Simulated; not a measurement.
# Sr6Ga2Os6, PBE: a self-consistent calculation at fixed positions

Program: an electronic-structure code (development build), plane waves with its own PAW datasets. The cell is a known structure type with other elements put in, at an estimated volume. It was generated, and needn't be a real material.

## Input

Lengths are in Å, energies in eV and positions fractional. Keys for the starting density, mixing and convergence are left out.

```yaml
crystal:
  lattice:
    - [7.862081, 0.0, 0.0]
    - [-3.931041, 6.808765, 0.0]
    - [0.0, 0.0, 5.608367]
  atoms:
    - { symbol: Sr, position: [0.35678, 0.28378, 0.25] }
    - { symbol: Sr, position: [0.073, 0.35678, 0.75] }
    - { symbol: Sr, position: [0.71622, 0.073, 0.25] }
    - { symbol: Sr, position: [0.64322, 0.71622, 0.75] }
    - { symbol: Sr, position: [0.927, 0.64322, 0.25] }
    - { symbol: Sr, position: [0.28378, 0.927, 0.75] }
    - { symbol: Ga, position: [0.3333, 0.6667, 0.25] }
    - { symbol: Ga, position: [0.6666, 0.3333, 0.75] }
    - { symbol: Os, position: [0.0922, 0.3988, 0.25] }
    - { symbol: Os, position: [0.6934, 0.0922, 0.75] }
    - { symbol: Os, position: [0.6012, 0.6934, 0.25] }
    - { symbol: Os, position: [0.9078, 0.6012, 0.75] }
    - { symbol: Os, position: [0.3066, 0.9078, 0.25] }
    - { symbol: Os, position: [0.3988, 0.3066, 0.75] }
kpoints:
  mp_grid: { grid: [3, 3, 3], shift: [0.0, 0.0, 0.5] }
magnetization:
  spin_polarized: false
scf:
  occupations: { method: fermi_dirac }
  lower_state_search: "off"
hamiltonian:
  pseudopotentials: { kind: paw }
  xc: pbe
basis:
  ecutwfc: 420
```

## Result

- Free energy: -97105.3245 eV per cell, -6936.0946 eV per atom (its zero depends on the PAW datasets)
- Energy extrapolated to zero smearing: -97104.9143 eV per cell
- Valence electrons: 182
- k-points at the start of the run: 10
- Spin: not polarised

Electrons near each atom are the smooth valence density's integral over a sphere (radii in Å: Sr 1.40, Ga 1.40, Os 1.40). The spheres may overlap, only waves up to 11 Å⁻¹ are summed, and the values aren't ionic charges.

| Atom | Electrons |
|---|---|
| Sr 1 | 8.49 |
| Sr 2 | 8.49 |
| Sr 3 | 8.49 |
| Sr 4 | 8.49 |
| Sr 5 | 8.49 |
| Sr 6 | 8.49 |
| Ga 7 | 14.73 |
| Ga 8 | 14.73 |
| Os 9 | 15.33 |
| Os 10 | 15.33 |
| Os 11 | 15.33 |
| Os 12 | 15.33 |
| Os 13 | 15.33 |
| Os 14 | 15.33 |

Long-wave Fourier components of the smooth valence density, as its integral over the cell times exp(-iG·r), in electrons:

| h k l | d, Å | Re | Im |
|---|---|---|---|
| 0 1 0 | 6.809 | -19.9 | 0.00 |
| 1 -1 0 | 6.809 | -19.9 | 0.00 |
| 1 0 0 | 6.809 | -19.9 | 0.00 |
| 0 1 1 | 4.329 | 31.9 | 0.00 |
| 0 1 -1 | 4.329 | -31.9 | 0.00 |
| 1 -1 1 | 4.329 | 31.9 | 0.01 |
| 1 -1 -1 | 4.329 | -31.9 | -0.01 |
| 1 0 1 | 4.329 | -31.9 | -0.01 |
| 1 0 -1 | 4.329 | 31.9 | 0.01 |
| 1 -2 0 | 3.931 | -19.6 | 0.01 |
| 1 1 0 | 3.931 | -19.6 | 0.01 |
| 2 -1 0 | 3.931 | -19.6 | 0.01 |
| 0 2 0 | 3.404 | -16.5 | 0.00 |
| 2 -2 0 | 3.404 | -16.5 | -0.01 |

This state isn't known to be the ground state.
